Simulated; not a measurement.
# Si2Al2La, PBE: a self-consistent calculation at fixed positions

Program: an electronic-structure code (development build), plane waves with its own PAW datasets. The cell is a known structure type with other elements put in, at an estimated volume. It was generated, and needn't be a real material.

## Input

Lengths are in Å, energies in eV and positions fractional. Keys for the starting density, mixing and convergence are left out.

```yaml
crystal:
  lattice:
    - [2.140716, 3.707828, 0.0]
    - [-2.140716, 3.707828, 0.0]
    - [0.0, 0.0, 6.987592]
  atoms:
    - { symbol: Si, position: [0.3333, 0.3334, 0.27192] }
    - { symbol: Si, position: [0.6667, 0.6666, 0.72808] }
    - { symbol: Al, position: [0.3333, 0.3334, 0.6387] }
    - { symbol: Al, position: [0.6667, 0.6666, 0.3613] }
    - { symbol: La, position: [0.0, 0.0, 0.0] }
kpoints:
  mp_grid: { grid: [5, 5, 3], shift: [0.0, 0.0, 0.0] }
magnetization:
  spin_polarized: false
scf:
  occupations: { method: cold, width: 0.0196 }
  lower_state_search: "off"
hamiltonian:
  pseudopotentials: { kind: paw }
  xc: pbe
basis:
  ecutwfc: 420
```

## Result

- Free energy: -8598.8321 eV per cell, -1719.7664 eV per atom (its zero depends on the PAW datasets)
- Energy extrapolated to zero smearing: -8598.8320 eV per cell
- Valence electrons: 25
- k-points at the start of the run: 24
- Spin: not polarised

Electrons near each atom are the smooth valence density's integral over a sphere (radii in Å: Si 1.40, Al 1.40, La 1.40). The spheres may overlap, only waves up to 11 Å⁻¹ are summed, and the values aren't ionic charges.

| Atom | Electrons |
|---|---|
| Si 1 | 3.44 |
| Si 2 | 3.44 |
| Al 3 | 2.10 |
| Al 4 | 2.10 |
| La 5 | 8.22 |

Long-wave Fourier components of the smooth valence density, as its integral over the cell times exp(-iG·r), in electrons:

| h k l | d, Å | Re | Im |
|---|---|---|---|
| 0 0 1 | 6.988 | 5.09 | 0.00 |
| 0 1 0 | 3.708 | 2.65 | 0.00 |
| 1 0 0 | 3.708 | 2.65 | 0.00 |
| 1 1 0 | 3.708 | 2.65 | 0.00 |
| 0 0 2 | 3.494 | 1.61 | 0.00 |
| 0 1 1 | 3.275 | 3.69 | 0.00 |
| 0 1 -1 | 3.275 | 6.70 | 0.00 |
| 1 0 1 | 3.275 | 3.69 | 0.00 |
| 1 0 -1 | 3.275 | 6.70 | 0.00 |
| 1 1 1 | 3.275 | 6.70 | 0.00 |
| 1 1 -1 | 3.275 | 3.69 | 0.00 |
| 0 1 2 | 2.543 | 3.49 | 0.00 |
| 0 1 -2 | 2.543 | 3.43 | 0.00 |
| 1 0 2 | 2.543 | 3.49 | 0.00 |

This state isn't known to be the ground state.
